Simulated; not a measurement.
# HfSi, a composed functional: a self-consistent calculation at fixed positions

Program: an electronic-structure code (development build), plane waves with its own PAW datasets. The cell is a known structure type with other elements put in, at an estimated volume, with no exact symmetry. It was generated, and needn't be a real material.

## Input

Lengths are in Å, energies in eV and positions fractional. Keys for the starting density, mixing and convergence are left out.

```yaml
crystal:
  lattice:
    - [-0.00200132, 2.53870738, 2.5402882]
    - [2.53886606, -0.00120297, 2.53948986]
    - [2.53932126, 2.53836424, -0.00165818]
  atoms:
    - { symbol: Hf, position: [0.994499, 0.991578, 0.970203] }
    - { symbol: Si, position: [0.518023, 0.502456, 0.546761] }
kpoints:
  mp_grid: { grid: [6, 6, 6], shift: [0.0, 0.0, 0.0] }
magnetization:
  spin_polarized: false
scf:
  occupations: { method: fermi_dirac, width: 0.0585 }
  lower_state_search: "off"
hamiltonian:
  pseudopotentials: { kind: paw }
  xc:
    exchange: { pbe: { weight: 1.0, kappa: 0.518, mu: 0.1797 } }
    correlation: pbe
basis:
  ecutwfc: 420
```

## Result

- Free energy: -16283.6432 eV per cell, -8141.8216 eV per atom (its zero depends on the PAW datasets)
- Energy extrapolated to zero smearing: -16283.6404 eV per cell
- Valence electrons: 30
- k-points at the start of the run: 112
- Spin: not polarised

Electrons near each atom are the smooth valence density's integral over a sphere (radii in Å: Hf 1.40, Si 1.40). The spheres may overlap, only waves up to 11 Å⁻¹ are summed, and the values aren't ionic charges.

| Atom | Electrons |
|---|---|
| Hf 1 | 24.47 |
| Si 2 | 4.12 |

Long-wave Fourier components of the smooth valence density, as its integral over the cell times exp(-iG·r), in electrons:

| h k l | d, Å | Re | Im |
|---|---|---|---|
| 1 0 0 | 2.934 | 16.1 | 0.72 |
| 0 0 1 | 2.934 | 15.8 | 3.54 |
| 0 1 0 | 2.933 | 16.1 | 0.93 |
| 1 1 1 | 2.931 | 15.5 | 5.15 |
| 1 1 0 | 2.541 | 15.9 | 1.25 |
| 0 1 1 | 2.540 | 15.5 | 3.44 |
| 1 0 1 | 2.539 | 15.5 | 3.10 |
| 1 0 -1 | 1.797 | 10.3 | -1.61 |
| 1 -1 0 | 1.796 | 10.4 | -0.18 |
| 0 1 -1 | 1.796 | 10.3 | -1.43 |
| 2 1 1 | 1.796 | 9.95 | 3.23 |
| 1 2 1 | 1.796 | 9.89 | 3.41 |
| 1 1 2 | 1.795 | 9.36 | 4.73 |
| 1 1 -1 | 1.532 | 8.34 | -0.82 |

This state isn't known to be the ground state.
